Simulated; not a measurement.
# O6Pb2RuMg, a composed functional: a self-consistent calculation at fixed positions

Program: an electronic-structure code (development build), plane waves with its own PAW datasets. The cell is a known structure type with other elements put in, then strained and with its atoms displaced. It was generated, and needn't be a real material.

## Input

Lengths are in Å, energies in eV and positions fractional. Keys for the starting density, mixing and convergence are left out.

```yaml
crystal:
  lattice:
    - [0.095835, 3.946643, 3.832088]
    - [3.834161, 0.09015, 3.837773]
    - [3.872959, 3.991126, 0.051352]
  atoms:
    - { symbol: O, position: [0.719602, 0.247035, 0.312888] }
    - { symbol: O, position: [0.27249, 0.739276, 0.192734] }
    - { symbol: O, position: [0.25245, 0.725996, 0.762161] }
    - { symbol: O, position: [0.710863, 0.281596, 0.766634] }
    - { symbol: O, position: [0.264218, 0.308569, 0.733764] }
    - { symbol: O, position: [0.687988, 0.76602, 0.255181] }
    - { symbol: Pb, position: [0.249551, 0.235444, 0.239403] }
    - { symbol: Pb, position: [0.729935, 0.708139, 0.765972] }
    - { symbol: Ru, position: [0.478419, 0.511805, 0.504513] }
    - { symbol: Mg, position: [0.016255, 0.999754, 0.007478] }
kpoints:
  mp_grid: { grid: [4, 4, 4], shift: [0.0, 0.5, 0.5] }
magnetization:
  spin_polarized: false
scf:
  occupations: { method: gaussian, width: 0.0931 }
  lower_state_search: "off"
hamiltonian:
  pseudopotentials: { kind: paw }
  xc: { exchange: rpw86, correlation: pbe }
basis:
  ecutwfc: 420
```

## Result

- Free energy: -35269.0157 eV per cell, -3526.9016 eV per atom (its zero depends on the PAW datasets)
- Energy extrapolated to zero smearing: -35269.0035 eV per cell
- Valence electrons: 90
- k-points at the start of the run: 32
- Spin: not polarised

Electrons near each atom are the smooth valence density's integral over a sphere (radii in Å: O 0.95, Pb 1.40, Ru 1.40, Mg 1.40). The spheres may overlap, only waves up to 11 Å⁻¹ are summed, and the values aren't ionic charges.

| Atom | Electrons |
|---|---|
| O 1 | 5.83 |
| O 2 | 5.77 |
| O 3 | 5.82 |
| O 4 | 5.72 |
| O 5 | 6.05 |
| O 6 | 5.81 |
| Pb 7 | 11.87 |
| Pb 8 | 11.92 |
| Ru 9 | 17.95 |
| Mg 10 | 10.24 |

Long-wave Fourier components of the smooth valence density, as its integral over the cell times exp(-iG·r), in electrons:

| h k l | d, Å | Re | Im |
|---|---|---|---|
| 1 1 1 | 4.531 | -5.50 | -0.82 |
| 0 0 1 | 4.450 | -2.20 | 0.57 |
| 0 1 0 | 4.394 | -8.96 | 1.10 |
| 1 0 0 | 4.383 | -10.6 | -3.10 |
| 1 0 1 | 3.922 | 10.3 | -2.35 |
| 1 1 0 | 3.809 | 12.3 | -1.99 |
| 0 1 1 | 3.804 | 10.5 | -4.26 |
| 1 1 2 | 2.779 | 21.7 | 1.91 |
| 2 1 1 | 2.748 | 20.9 | 1.62 |
| 0 1 -1 | 2.717 | 20.1 | 8.93 |
| 1 2 1 | 2.711 | 19.9 | 6.14 |
| 1 -1 0 | 2.684 | 19.7 | 1.71 |
| 1 0 -1 | 2.672 | 20.1 | -2.02 |
| 2 1 2 | 2.386 | -7.97 | -3.68 |

This state isn't known to be the ground state.
